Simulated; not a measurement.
# Ba16O16, r2SCAN +U: a self-consistent calculation at fixed positions

Program: an electronic-structure code (development build), plane waves with its own PAW datasets. The cell is a crystal's, with a point defect. It was generated, and needn't be a real material.

## Input

Lengths are in Å, energies in eV and positions fractional. Keys for the starting density, mixing and convergence are left out.

```yaml
crystal:
  lattice:
    - [-5.57853057, 5.57853057, 5.57853057]
    - [5.57853057, -5.57853057, 5.57853057]
    - [5.57853057, 5.57853057, -5.57853057]
  atoms:
    - { symbol: Ba, position: [0.989897659, 0.989897659, 0.0] }
    - { symbol: Ba, position: [0.989897659, 0.25, 0.739897659] }
    - { symbol: Ba, position: [0.0, 0.5, 0.5] }
    - { symbol: Ba, position: [0.0, 0.75, 0.25] }
    - { symbol: Ba, position: [0.25, 0.989897659, 0.739897659] }
    - { symbol: Ba, position: [0.25, 0.25, 0.5] }
    - { symbol: Ba, position: [0.25, 0.510102341, 0.260102341] }
    - { symbol: Ba, position: [0.25, 0.75, 0.0] }
    - { symbol: Ba, position: [0.5, 0.0, 0.5] }
    - { symbol: Ba, position: [0.510102341, 0.25, 0.260102341] }
    - { symbol: Ba, position: [0.510102341, 0.510102341, 0.0] }
    - { symbol: Ba, position: [0.5, 0.75, 0.75] }
    - { symbol: Ba, position: [0.75, 0.0, 0.25] }
    - { symbol: Ba, position: [0.75, 0.25, 0.0] }
    - { symbol: Ba, position: [0.75, 0.5, 0.75] }
    - { symbol: Ba, position: [0.75, 0.75, 0.5] }
    - { symbol: O, position: [0.5, 0.5, 0.5] }
    - { symbol: O, position: [0.5, 0.75, 0.25] }
    - { symbol: O, position: [0.5, 0.0, 0.0] }
    - { symbol: O, position: [0.5, 0.25, 0.75] }
    - { symbol: O, position: [0.75, 0.5, 0.25] }
    - { symbol: O, position: [0.75, 0.75, 0.0] }
    - { symbol: O, position: [0.75, 0.0, 0.75] }
    - { symbol: O, position: [0.75, 0.25, 0.5] }
    - { symbol: O, position: [0.0, 0.5, 0.0] }
    - { symbol: O, position: [0.0, 0.75, 0.75] }
    - { symbol: O, position: [0.0, 0.0, 0.5] }
    - { symbol: O, position: [0.0, 0.25, 0.25] }
    - { symbol: O, position: [0.25, 0.5, 0.75] }
    - { symbol: O, position: [0.25, 0.75, 0.5] }
    - { symbol: O, position: [0.25, 0.0, 0.25] }
    - { symbol: O, position: [0.25, 0.25, 0.0] }
kpoints:
  mp_grid: { grid: [3, 3, 3], shift: [0.5, 0.5, 0.5] }
magnetization:
  spin_polarized: true
  initial_magnetization: 1.0
scf:
  occupations: { method: fermi_dirac, width: 0.0154 }
hamiltonian:
  pseudopotentials: { kind: paw }
  xc: r2scan
  hubbard:
    projectors: all-electron-ortho-atomic
    sites: [{ species: O, l: p, u_eff: 5.23 }]
basis:
  ecutwfc: 500
total_charge: 1
```

## Result

- Free energy: -104564.3366 eV per cell, -3267.6355 eV per atom (its zero depends on the PAW datasets)
- Energy extrapolated to zero smearing: -104564.3366 eV per cell
- Valence electrons: 255
- k-points at the start of the run: 14 (the crystal's symmetry wasn't imposed)
- Spin: collinear

Electrons near each atom are the smooth valence density's integral over a sphere (radii in Å: Ba 1.40, O 0.95). The spheres may overlap, only waves up to 11 Å⁻¹ are summed, and the values aren't ionic charges. The spin moments are the program's own, from other spheres that don't overlap.

| Atom | Electrons | Spin moment, μB |
|---|---|---|
| Ba 1 | 7.36 | 0.00 |
| Ba 2 | 7.36 | 0.00 |
| Ba 3 | 7.37 | 0.00 |
| Ba 4 | 7.37 | 0.00 |
| Ba 5 | 7.36 | 0.00 |
| Ba 6 | 7.36 | 0.00 |
| Ba 7 | 7.36 | 0.00 |
| Ba 8 | 7.37 | 0.00 |
| Ba 9 | 7.37 | 0.00 |
| Ba 10 | 7.36 | 0.00 |
| Ba 11 | 7.36 | 0.00 |
| Ba 12 | 7.37 | 0.00 |
| Ba 13 | 7.37 | 0.00 |
| Ba 14 | 7.36 | 0.00 |
| Ba 15 | 7.37 | 0.00 |
| Ba 16 | 7.36 | 0.00 |
| O 17 | 5.68 | 0.00 |
| O 18 | 5.68 | 0.00 |
| O 19 | 5.68 | 0.00 |
| O 20 | 5.68 | 0.00 |
| O 21 | 5.68 | 0.00 |
| O 22 | 5.70 | 0.01 |
| O 23 | 5.68 | 0.00 |
| O 24 | 5.70 | 0.01 |
| O 25 | 5.68 | 0.00 |
| O 26 | 5.68 | 0.00 |
| O 27 | 5.68 | 0.00 |
| O 28 | 5.68 | 0.00 |
| O 29 | 5.68 | 0.00 |
| O 30 | 5.70 | 0.01 |
| O 31 | 5.68 | 0.00 |
| O 32 | 5.44 | 0.93 |

Long-wave Fourier components of the smooth valence density, as its integral over the cell times exp(-iG·r), in electrons:

| h k l | d, Å | Re | Im |
|---|---|---|---|
| 0 0 1 | 7.889 | -2.35 | 0.00 |
| 0 1 0 | 7.889 | 0.00 | 2.32 |
| 0 1 -1 | 7.889 | 0.00 | 2.32 |
| 1 0 0 | 7.889 | 0.00 | 2.35 |
| 1 0 -1 | 7.889 | 0.00 | 2.35 |
| 1 -1 0 | 7.889 | -2.32 | 0.00 |
| 1 1 -1 | 5.579 | 0.37 | 0.00 |
| 1 -1 1 | 5.579 | -0.38 | 0.00 |
| 1 -1 -1 | 5.579 | -0.37 | 0.00 |
| 0 1 1 | 4.555 | 0.00 | 1.73 |
| 0 1 -2 | 4.555 | 0.00 | 1.73 |
| 0 2 -1 | 4.555 | 1.64 | 0.00 |
| 1 0 1 | 4.555 | 0.00 | 1.76 |
| 1 1 0 | 4.555 | 1.73 | 0.00 |

This state isn't known to be the ground state.
